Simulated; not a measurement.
# K2Br6Ni2, PBE: a self-consistent calculation at fixed positions

Program: an electronic-structure code (development build), plane waves with its own PAW datasets. The cell is a known structure type with other elements put in, at an estimated volume. It was generated, and needn't be a real material.

## Input

Lengths are in Å, energies in eV and positions fractional. Keys for the starting density, mixing and convergence are left out.

```yaml
crystal:
  lattice:
    - [7.086296, 0.0, 0.0]
    - [-3.543148, 6.136916, 0.0]
    - [0.0, 0.0, 6.017493]
  atoms:
    - { symbol: K, position: [0.3333, 0.6667, 0.75] }
    - { symbol: K, position: [0.6666, 0.3333, 0.25] }
    - { symbol: Br, position: [0.1566, 0.8434, 0.25] }
    - { symbol: Br, position: [0.3132, 0.1566, 0.75] }
    - { symbol: Br, position: [0.1566, 0.3132, 0.25] }
    - { symbol: Br, position: [0.8434, 0.1566, 0.75] }
    - { symbol: Br, position: [0.6868, 0.8434, 0.25] }
    - { symbol: Br, position: [0.8434, 0.6868, 0.75] }
    - { symbol: Ni, position: [0.0, 0.0, 0.0] }
    - { symbol: Ni, position: [0.0, 0.0, 0.5] }
kpoints:
  mp_grid: { grid: [3, 3, 3], shift: [0.0, 0.0, 0.0] }
magnetization:
  spin_polarized: false
scf:
  occupations: { method: fermi_dirac, width: 0.0108 }
  lower_state_search: "off"
hamiltonian:
  pseudopotentials: { kind: paw }
  xc: pbe
basis:
  ecutwfc: 420
```

## Result

- Free energy: -31461.8189 eV per cell, -3146.1819 eV per atom (its zero depends on the PAW datasets)
- Energy extrapolated to zero smearing: -31461.8152 eV per cell
- Valence electrons: 96
- k-points at the start of the run: 8
- Spin: not polarised

Electrons near each atom are the smooth valence density's integral over a sphere (radii in Å: K 1.40, Br 1.40, Ni 1.38). The spheres may overlap, only waves up to 11 Å⁻¹ are summed, and the values aren't ionic charges.

| Atom | Electrons |
|---|---|
| K 1 | 7.80 |
| K 2 | 7.80 |
| Br 3 | 6.16 |
| Br 4 | 6.16 |
| Br 5 | 6.16 |
| Br 6 | 6.16 |
| Br 7 | 6.16 |
| Br 8 | 6.16 |
| Ni 9 | 17.69 |
| Ni 10 | 17.69 |

Long-wave Fourier components of the smooth valence density, as its integral over the cell times exp(-iG·r), in electrons:

| h k l | d, Å | Re | Im |
|---|---|---|---|
| 0 1 0 | 6.137 | 34.0 | 0.00 |
| 1 0 0 | 6.137 | 34.0 | 0.00 |
| 1 -1 0 | 6.137 | 34.0 | 0.00 |
| 0 1 1 | 4.297 | -4.36 | 0.00 |
| 0 1 -1 | 4.297 | 4.36 | 0.00 |
| 1 0 1 | 4.297 | 4.36 | 0.00 |
| 1 0 -1 | 4.297 | -4.36 | 0.00 |
| 1 -1 1 | 4.297 | -4.36 | 0.00 |
| 1 -1 -1 | 4.297 | 4.36 | 0.00 |
| 1 1 0 | 3.543 | 33.1 | 0.00 |
| 1 -2 0 | 3.543 | 33.1 | 0.00 |
| 2 -1 0 | 3.543 | 33.1 | 0.01 |
| 0 2 0 | 3.068 | 13.5 | 0.00 |
| 2 0 0 | 3.068 | 13.5 | 0.00 |

This state isn't known to be the ground state.
